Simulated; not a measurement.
# CsH, a composed functional: a self-consistent calculation at fixed positions

Program: an electronic-structure code (development build), plane waves with its own PAW datasets. The cell is a known structure type with other elements put in, then strained and with its atoms displaced. It was generated, and needn't be a real material.

## Input

Lengths are in Å, energies in eV and positions fractional. Keys for the starting density, mixing and convergence are left out.

```yaml
crystal:
  lattice:
    - [3.790078, 0.03603, -0.04636]
    - [0.03603, 3.817164, 0.01586]
    - [-0.04636, 0.01586, 3.825445]
  atoms:
    - { symbol: Cs, position: [0.889575, 0.958873, 0.010522] }
    - { symbol: H, position: [0.546563, 0.505464, 0.489546] }
kpoints:
  mp_grid: { grid: [5, 5, 5], shift: [0.0, 0.0, 0.0] }
magnetization:
  spin_polarized: false
scf:
  occupations: { method: fermi_dirac }
  lower_state_search: "off"
hamiltonian:
  pseudopotentials: { kind: paw }
  xc: { exchange: { rpbe: 0.22, b88: 0.78 }, correlation: pbe }
basis:
  ecutwfc: 420
```

## Result

- Free energy: -5707.0039 eV per cell, -2853.5019 eV per atom (its zero depends on the PAW datasets)
- Energy extrapolated to zero smearing: -5707.0039 eV per cell
- Valence electrons: 10
- k-points at the start of the run: 63
- Spin: not polarised

Electrons near each atom are the smooth valence density's integral over a sphere (radii in Å: Cs 1.40, H 0.66). The spheres may overlap, only waves up to 11 Å⁻¹ are summed, and the values aren't ionic charges.

| Atom | Electrons |
|---|---|
| Cs 1 | 6.71 |
| H 2 | 0.60 |

Long-wave Fourier components of the smooth valence density, as its integral over the cell times exp(-iG·r), in electrons:

| h k l | d, Å | Re | Im |
|---|---|---|---|
| 0 0 1 | 3.825 | 3.39 | -0.36 |
| 0 1 0 | 3.817 | 3.24 | 1.15 |
| 1 0 0 | 3.789 | 2.41 | 3.07 |
| 1 0 -1 | 2.725 | 2.46 | 1.39 |
| 1 1 0 | 2.715 | 2.10 | 1.70 |
| 0 1 1 | 2.713 | 3.08 | 0.48 |
| 0 1 -1 | 2.690 | 2.94 | 0.67 |
| 1 -1 0 | 2.663 | 2.75 | 0.77 |
| 1 0 1 | 2.659 | 2.53 | 1.16 |
| 1 1 -1 | 2.226 | 0.15 | 1.23 |
| 1 -1 -1 | 2.210 | 0.52 | 0.72 |
| 1 1 1 | 2.202 | 0.22 | 1.02 |
| 1 -1 1 | 2.162 | 0.47 | 0.47 |
| 0 0 2 | 1.912 | 0.79 | 0.00 |

This state isn't known to be the ground state.
